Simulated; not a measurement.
# CsCrF3, a composed functional: a self-consistent calculation at fixed positions

Program: an electronic-structure code (development build), plane waves with its own PAW datasets. The cell is a known structure type with other elements put in, at an estimated volume. It was generated, and needn't be a real material.

## Input

Lengths are in Å, energies in eV and positions fractional. Keys for the starting density, mixing and convergence are left out.

```yaml
crystal:
  lattice:
    - [4.38047634, 0.0, 0.0]
    - [0.0, 4.38047634, 0.0]
    - [0.0, 0.0, 4.38047634]
  atoms:
    - { symbol: Cs, position: [0.0, 0.0, 0.0], spin: 0.0 }
    - { symbol: Cr, position: [0.5, 0.5, 0.5], spin: 3.0 }
    - { symbol: F, position: [0.0, 0.5, 0.5], spin: 0.0 }
    - { symbol: F, position: [0.5, 0.0, 0.5], spin: 0.0 }
    - { symbol: F, position: [0.5, 0.5, 0.0], spin: 0.0 }
kpoints:
  mp_grid: { grid: [4, 4, 4], shift: [0, 0, 0] }
magnetization:
  spin_polarized: true
scf:
  occupations: { method: fermi_dirac }
hamiltonian:
  pseudopotentials: { kind: paw }
  xc:
    exchange: pbe
    correlation: pbe
    exx: { coeff: 0.416, omega: 0.115 }
basis:
  ecutwfc: 420
```

## Result

- Free energy: -11485.4656 eV per cell, -2297.0931 eV per atom (its zero depends on the PAW datasets)
- Energy extrapolated to zero smearing: -11485.4656 eV per cell
- Valence electrons: 44
- k-points at the start of the run: 10
- Spin: collinear
- Total spin moment of the cell: about 4.0 μB

Electrons near each atom are the smooth valence density's integral over a sphere (radii in Å: Cs 1.40, Cr 1.40, F 0.96). The spheres may overlap, only waves up to 11 Å⁻¹ are summed, and the values aren't ionic charges. The spin moments are the program's own, from other spheres that don't overlap.

| Atom | Electrons | Spin moment, μB |
|---|---|---|
| Cs 1 | 6.72 | 0.00 |
| Cr 2 | 12.80 | 3.40 |
| F 3 | 6.77 | 0.04 |
| F 4 | 6.77 | 0.04 |
| F 5 | 6.76 | 0.00 |

Long-wave Fourier components of the smooth valence density, as the integral over the cell of the density times exp(-iG·r), in electrons:

| h k l | d, Å | Re | Im |
|---|---|---|---|
| 0 0 1 | 4.380 | -12.4 | 0.00 |
| 0 1 0 | 4.380 | -12.3 | 0.00 |
| 1 0 0 | 4.380 | -12.3 | 0.00 |
| 0 1 1 | 3.098 | 7.06 | 0.00 |
| 0 1 -1 | 3.098 | 7.06 | 0.00 |
| 1 0 1 | 3.098 | 7.06 | 0.00 |
| 1 0 -1 | 3.098 | 7.06 | 0.00 |
| 1 1 0 | 3.098 | 6.95 | 0.00 |
| 1 -1 0 | 3.098 | 6.95 | 0.00 |
| 1 1 1 | 2.529 | 8.58 | 0.00 |
| 1 1 -1 | 2.529 | 8.58 | 0.00 |
| 1 -1 1 | 2.529 | 8.58 | 0.00 |
| 1 -1 -1 | 2.529 | 8.58 | 0.00 |
| 0 0 2 | 2.190 | 21.9 | 0.00 |

This state isn't known to be the ground state. A hybrid can settle in a wrong state on a partly filled d or f shell, so these values are doubtful.
